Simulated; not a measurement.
# Li2Zn2, PBEsol: a self-consistent calculation at fixed positions

Program: an electronic-structure code (development build), plane waves with its own PAW datasets. The cell is strained, with displaced atoms. It was generated, and needn't be a real material.

## Input

Lengths are in Å, energies in eV and positions fractional. Keys for the starting density, mixing and convergence are left out.

```yaml
crystal:
  lattice:
    - [0.081047, 3.096956, 3.030152]
    - [3.144285, 0.10728, 3.003919]
    - [3.26108, 3.187518, -0.009515]
  atoms:
    - { symbol: Li, position: [0.0132, 0.910336, 0.97584] }
    - { symbol: Li, position: [0.190154, 0.262779, 0.291784] }
    - { symbol: Zn, position: [0.501833, 0.524262, 0.538988] }
    - { symbol: Zn, position: [0.758802, 0.761737, 0.748782] }
kpoints:
  mp_grid: { grid: [5, 5, 5], shift: [0.0, 0.0, 0.5] }
magnetization:
  spin_polarized: false
scf:
  occupations: { method: gaussian, width: 0.0533 }
  lower_state_search: "off"
hamiltonian:
  pseudopotentials: { kind: paw }
  xc: pbesol
basis:
  ecutwfc: 420
```

## Result

- Free energy: -6968.0449 eV per cell, -1742.0112 eV per atom (its zero depends on the PAW datasets)
- Energy extrapolated to zero smearing: -6968.0437 eV per cell
- Valence electrons: 30
- k-points at the start of the run: 63
- Spin: not polarised

Electrons near each atom are the smooth valence density's integral over a sphere (radii in Å: Li 1.40, Zn 1.40). The spheres may overlap, only waves up to 11 Å⁻¹ are summed, and the values aren't ionic charges.

| Atom | Electrons |
|---|---|
| Li 1 | 2.92 |
| Li 2 | 2.85 |
| Zn 3 | 11.31 |
| Zn 4 | 11.29 |

Long-wave Fourier components of the smooth valence density, as its integral over the cell times exp(-iG·r), in electrons:

| h k l | d, Å | Re | Im |
|---|---|---|---|
| 0 0 1 | 3.647 | -7.60 | 9.89 |
| 1 1 1 | 3.632 | -8.07 | -2.20 |
| 1 0 0 | 3.512 | -5.84 | 7.19 |
| 0 1 0 | 3.472 | -6.75 | 9.53 |
| 0 1 1 | 3.157 | -1.03 | -0.86 |
| 1 0 1 | 3.084 | -0.25 | -1.83 |
| 1 1 0 | 3.022 | -0.17 | 0.01 |
| 1 1 2 | 2.279 | 15.1 | -4.33 |
| 1 0 -1 | 2.196 | 16.2 | 1.70 |
| 1 2 1 | 2.170 | 14.4 | -3.57 |
| 2 1 1 | 2.165 | 15.5 | -2.53 |
| 0 1 -1 | 2.152 | 16.3 | 0.96 |
| 1 -1 0 | 2.139 | 15.9 | 0.80 |
| 0 1 2 | 1.931 | -3.51 | -0.15 |

This state isn't known to be the ground state.
